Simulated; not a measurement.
# VAgN2, PBE +U with spin-orbit coupling: a self-consistent calculation at fixed positions

Program: an electronic-structure code (development build), plane waves with its own PAW datasets. The cell is a known structure type with other elements put in, then strained and with its atoms displaced. It was generated, and needn't be a real material.

## Input

Lengths are in Å, energies in eV and positions fractional. Keys for the starting density, mixing and convergence are left out.

```yaml
crystal:
  lattice:
    - [3.270245, -0.016419, 0.020686]
    - [-1.649342, 2.819923, -0.028591]
    - [0.047822, -1.913527, 6.050153]
  atoms:
    - { symbol: V, position: [0.492655, 0.96829, 0.481219], spin: 2, spin_axis: [0.00754, -0.30155, 0.95342] }
    - { symbol: Ag, position: [0.018178, 0.050619, 0.990628] }
    - { symbol: "N", position: [0.155296, 0.254575, 0.321708] }
    - { symbol: "N", position: [0.79451, 0.722449, 0.630339] }
kpoints:
  mp_grid: { grid: [6, 7, 3], shift: [0.5, 0.0, 0.5] }
magnetization:
  noncollinear: true
  spin_orbit: true
scf:
  occupations: { method: methfessel_paxton, width: 0.0178 }
hamiltonian:
  pseudopotentials: { kind: paw_fr }
  xc: pbe
  hubbard:
    projectors: all-electron-ortho-atomic
    sites: [{ species: V, l: d, u_eff: 4.4 }]
basis:
  ecutwfc: 420
```

## Result

- Free energy: -11268.3687 eV per cell, -2817.0922 eV per atom (its zero depends on the PAW datasets)
- Energy extrapolated to zero smearing: -11268.3687 eV per cell
- Valence electrons: 42
- k-points at the start of the run: 126
- Spin: spinor wavefunctions
- Total spin moment of the cell: about (0.0, -0.1, 0.2) μB

Electrons near each atom are the smooth valence density's integral over a sphere (radii in Å: V 1.40, Ag 1.40, N 1.02). The spheres may overlap, only waves up to 11 Å⁻¹ are summed, and the values aren't ionic charges. The spin moments are the program's own, under a smooth weight round each atom that overlaps its neighbours', so an atom can show some of a neighbour's spin and they needn't add up to the total.

| Atom | Electrons | Spin moment (x, y, z), μB |
|---|---|---|
| V 1 | 12.54 | 0.01, -0.28, 0.93 |
| Ag 2 | 18.11 | 0.00, 0.03, -0.11 |
| N 3 | 4.84 | 0.00, 0.10, -0.31 |
| N 4 | 4.80 | 0.00, 0.09, -0.30 |

Eigenvalues of the Hubbard occupation matrices (spin and orbital together):

- V 1 3d: 0.08 0.11 0.13 0.17 0.20 0.29 0.38 0.44 0.50 0.94

Long-wave Fourier components of the smooth valence density, as its integral over the cell times exp(-iG·r), in electrons:

| h k l | d, Å | Re | Im |
|---|---|---|---|
| 0 0 1 | 6.037 | 0.58 | -1.11 |
| 0 0 2 | 3.019 | 18.2 | 2.67 |
| 1 -1 0 | 2.797 | 9.46 | 4.09 |
| 0 1 -1 | 2.784 | 8.89 | -5.45 |
| 1 0 0 | 2.783 | 6.73 | -1.28 |
| 1 -1 1 | 2.723 | 18.5 | 2.65 |
| 1 0 -1 | 2.684 | 22.0 | -2.50 |
| 0 1 0 | 2.675 | 17.6 | -2.12 |
| 0 1 -2 | 2.402 | 11.6 | -3.52 |
| 1 0 1 | 2.395 | 12.0 | -1.10 |
| 1 -1 -1 | 2.387 | 11.9 | -0.04 |
| 1 -1 2 | 2.254 | -0.80 | 1.08 |
| 1 0 -2 | 2.218 | -1.72 | -0.30 |
| 0 1 1 | 2.207 | -0.41 | -5.23 |

This state isn't known to be the ground state.
